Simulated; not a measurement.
# Li4F8Cs4, a composed functional: a self-consistent calculation at fixed positions

Program: an electronic-structure code (development build), plane waves with its own PAW datasets. The cell is a known structure type with other elements put in, at an estimated volume. It was generated, and needn't be a real material.

## Input

Lengths are in Å, energies in eV and positions fractional. Keys for the starting density, mixing and convergence are left out.

```yaml
crystal:
  lattice:
    - [5.938852, 0.0, 0.0]
    - [2.969426, -5.684184, 0.0]
    - [0.685301, 0.0, -7.977376]
  atoms:
    - { symbol: Li, position: [0.406, 0.618, 0.649] }
    - { symbol: Li, position: [0.976, 0.618, 0.851] }
    - { symbol: Li, position: [0.594, 0.382, 0.351] }
    - { symbol: Li, position: [0.024, 0.382, 0.149] }
    - { symbol: F, position: [0.682, 0.636, 0.75] }
    - { symbol: F, position: [0.318, 0.364, 0.25] }
    - { symbol: Cs, position: [0.6754, 0.179, 0.9287] }
    - { symbol: Cs, position: [0.1456, 0.179, 0.5713] }
    - { symbol: Cs, position: [0.3246, 0.821, 0.0713] }
    - { symbol: Cs, position: [0.8544, 0.821, 0.4287] }
    - { symbol: F, position: [0.116, 0.768, 0.75] }
    - { symbol: F, position: [0.884, 0.232, 0.25] }
    - { symbol: F, position: [0.581, 0.276, 0.584] }
    - { symbol: F, position: [0.143, 0.276, 0.916] }
    - { symbol: F, position: [0.419, 0.724, 0.416] }
    - { symbol: F, position: [0.857, 0.724, 0.084] }
kpoints:
  mp_grid: { grid: [4, 3, 3], shift: [0.0, 0.0, 0.0] }
magnetization:
  spin_polarized: false
scf:
  occupations: { method: fermi_dirac }
  lower_state_search: "off"
hamiltonian:
  pseudopotentials: { kind: paw }
  xc:
    exchange: { pbe: { weight: 1.0, kappa: 1.001, mu: 0.2471 } }
    correlation: lyp
basis:
  ecutwfc: 420
```

## Result

- Free energy: -30135.7828 eV per cell, -1883.4864 eV per atom (its zero depends on the PAW datasets)
- Energy extrapolated to zero smearing: -30135.7828 eV per cell
- Valence electrons: 104
- k-points at the start of the run: 19
- Spin: not polarised

Electrons near each atom are the smooth valence density's integral over a sphere (radii in Å: Li 1.40, F 0.96, Cs 1.40). The spheres may overlap, only waves up to 11 Å⁻¹ are summed, and the values aren't ionic charges.

| Atom | Electrons |
|---|---|
| Li 1 | 4.19 |
| Li 2 | 4.19 |
| Li 3 | 4.19 |
| Li 4 | 4.19 |
| F 5 | 6.70 |
| F 6 | 6.70 |
| Cs 7 | 6.73 |
| Cs 8 | 6.73 |
| Cs 9 | 6.73 |
| Cs 10 | 6.73 |
| F 11 | 6.77 |
| F 12 | 6.77 |
| F 13 | 6.71 |
| F 14 | 6.71 |
| F 15 | 6.71 |
| F 16 | 6.71 |

Long-wave Fourier components of the smooth valence density, as its integral over the cell times exp(-iG·r), in electrons:

| h k l | d, Å | Re | Im |
|---|---|---|---|
| 0 1 0 | 5.684 | -7.86 | 0.00 |
| 1 0 0 | 5.249 | 3.71 | 0.00 |
| 1 1 0 | 5.249 | 3.70 | 0.00 |
| 0 1 1 | 4.629 | -6.16 | 0.00 |
| 0 1 -1 | 4.629 | 6.16 | 0.00 |
| 1 0 1 | 4.546 | 11.0 | 0.00 |
| 1 1 1 | 4.546 | -11.0 | 0.00 |
| 1 0 -1 | 4.239 | 12.0 | 0.00 |
| 1 1 -1 | 4.239 | -12.0 | 0.00 |
| 0 0 2 | 3.989 | -3.51 | 0.00 |
| 1 0 2 | 3.299 | -3.91 | 0.00 |
| 1 1 2 | 3.299 | -3.91 | 0.00 |
| 0 1 2 | 3.265 | 9.99 | 0.00 |
| 0 1 -2 | 3.265 | 9.99 | 0.00 |

This state isn't known to be the ground state.
